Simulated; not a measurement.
# Se4Cu2, PBE with spin-orbit coupling: a self-consistent calculation at fixed positions

Program: an electronic-structure code (development build), plane waves with its own PAW datasets. The cell is a known structure type with other elements put in, at an estimated volume. It was generated, and needn't be a real material.

## Input

Lengths are in Å, energies in eV and positions fractional. Keys for the starting density, mixing and convergence are left out.

```yaml
crystal:
  lattice:
    - [0.0, 6.35461306, 0.0]
    - [3.6688395, 0.0, 0.0]
    - [0.0, 0.0, 5.0333952]
  atoms:
    - { symbol: Se, position: [0.33335, 0.99995, 0.25] }
    - { symbol: Se, position: [0.83335, 0.49995, 0.25] }
    - { symbol: Se, position: [0.16665, 0.50005, 0.75] }
    - { symbol: Se, position: [0.66665, 5.0e-05, 0.75] }
    - { symbol: Cu, position: [0.0, 0.0, 0.0], spin: 1, spin_axis: [0.0, 0.0, 1.0] }
    - { symbol: Cu, position: [0.5, 0.5, 0.0], spin: 1, spin_axis: [0.0, 0.0, 1.0] }
kpoints:
  mp_grid: { grid: [3, 5, 4], shift: [0.5, 0.5, 0.5] }
magnetization:
  noncollinear: true
  spin_orbit: true
scf:
  occupations: { method: fermi_dirac }
hamiltonian:
  pseudopotentials: { kind: paw_fr }
  xc: pbe
basis:
  ecutwfc: 420
```

## Result

- Free energy: -35127.8442 eV per cell, -5854.6407 eV per atom (its zero depends on the PAW datasets)
- Energy extrapolated to zero smearing: -35127.7692 eV per cell
- Valence electrons: 102
- k-points at the start of the run: 30
- Spin: spinor wavefunctions, with every site's spin moment under 0.01 μB

Electrons near each atom are the smooth valence density's integral over a sphere (radii in Å: Se 1.40, Cu 1.40). The spheres may overlap, only waves up to 11 Å⁻¹ are summed, and the values aren't ionic charges.

| Atom | Electrons |
|---|---|
| Se 1 | 14.89 |
| Se 2 | 14.89 |
| Se 3 | 14.89 |
| Se 4 | 14.89 |
| Cu 5 | 18.77 |
| Cu 6 | 18.77 |

Long-wave Fourier components of the smooth valence density, as the integral over the cell of the density times exp(-iG·r), in electrons:

| h k l | d, Å | Re | Im |
|---|---|---|---|
| 0 0 1 | 5.033 | 34.0 | 0.00 |
| 1 1 0 | 3.177 | 7.34 | 0.00 |
| 1 -1 0 | 3.177 | 7.32 | 0.00 |
| 2 0 0 | 3.177 | 7.34 | 0.00 |
| 1 1 1 | 2.687 | -7.32 | 0.00 |
| 1 1 -1 | 2.687 | 62.2 | 0.00 |
| 1 -1 1 | 2.687 | -7.30 | 0.00 |
| 1 -1 -1 | 2.687 | 62.2 | 0.00 |
| 2 0 1 | 2.687 | 62.2 | 0.00 |
| 2 0 -1 | 2.687 | -7.30 | 0.00 |
| 0 0 2 | 2.517 | -11.7 | 0.00 |
| 1 1 2 | 1.973 | 37.7 | 0.00 |
| 1 1 -2 | 1.973 | 37.8 | 0.00 |
| 1 -1 2 | 1.973 | 37.7 | 0.00 |

This state isn't known to be the ground state.
